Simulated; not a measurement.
# BaSnAg2Se4, r2SCAN: a self-consistent calculation at fixed positions

Program: an electronic-structure code (development build), plane waves with its own PAW datasets. The cell is strained, with displaced atoms. It was generated, and needn't be a real material.

## Input

Lengths are in Å, energies in eV and positions fractional. Keys for the starting density, mixing and convergence are left out.

```yaml
crystal:
  lattice:
    - [-3.410962, 3.612488, 4.074161]
    - [3.484795, -3.56935, 4.09837]
    - [3.511606, 3.664841, -4.035359]
  atoms:
    - { symbol: Ba, position: [0.004969, 0.983538, 0.980639] }
    - { symbol: Sn, position: [0.517876, 0.50113, 0.008987] }
    - { symbol: Ag, position: [0.689127, 0.167618, 0.505095] }
    - { symbol: Ag, position: [0.315145, 0.826941, 0.537134] }
    - { symbol: Se, position: [0.542756, 0.533762, 0.372074] }
    - { symbol: Se, position: [0.120589, 0.102396, 0.5917] }
    - { symbol: Se, position: [0.444056, 0.850688, 0.023903] }
    - { symbol: Se, position: [0.907366, 0.431865, 0.989862] }
kpoints:
  mp_grid: { grid: [4, 4, 4], shift: [0.5, 0.0, 0.0] }
magnetization:
  spin_polarized: false
scf:
  occupations: { method: gaussian, width: 0.2799 }
  lower_state_search: "off"
hamiltonian:
  pseudopotentials: { kind: paw }
  xc: r2scan
basis:
  ecutwfc: 500
```

## Result

- Free energy: -49128.5929 eV per cell, -6141.0741 eV per atom (its zero depends on the PAW datasets)
- Energy extrapolated to zero smearing: -49128.5917 eV per cell
- Valence electrons: 126
- k-points at the start of the run: 32
- Spin: not polarised

Electrons near each atom are the smooth valence density's integral over a sphere (radii in Å: Ba 1.40, Sn 1.40, Ag 1.40, Se 1.40). The spheres may overlap, only waves up to 11 Å⁻¹ are summed, and the values aren't ionic charges.

| Atom | Electrons |
|---|---|
| Ba 1 | 7.36 |
| Sn 2 | 12.54 |
| Ag 3 | 18.12 |
| Ag 4 | 18.10 |
| Se 5 | 15.33 |
| Se 6 | 15.20 |
| Se 7 | 15.27 |
| Se 8 | 15.12 |

Long-wave Fourier components of the smooth valence density, as the integral over the cell of the density times exp(-iG·r), in electrons:

| h k l | d, Å | Re | Im |
|---|---|---|---|
| 1 0 0 | 5.461 | -22.1 | -1.82 |
| 0 1 -1 | 5.406 | -30.6 | -6.20 |
| 0 1 0 | 5.361 | 4.25 | 1.04 |
| 1 0 -1 | 5.267 | -2.35 | -8.81 |
| 0 0 1 | 5.112 | -8.33 | 0.83 |
| 1 -1 0 | 4.974 | -12.6 | 2.10 |
| 1 1 -1 | 4.086 | -27.0 | -5.10 |
| 1 -1 1 | 3.638 | 2.57 | -1.13 |
| 1 -1 -1 | 3.497 | -0.88 | 9.02 |
| 1 1 0 | 3.224 | 31.8 | -37.9 |
| 0 2 -1 | 3.166 | 18.8 | 39.6 |
| 1 1 -2 | 3.160 | 29.8 | -27.9 |
| 2 0 -1 | 3.148 | 35.3 | 38.7 |
| 1 0 1 | 3.049 | 12.4 | 20.8 |

This state isn't known to be the ground state.
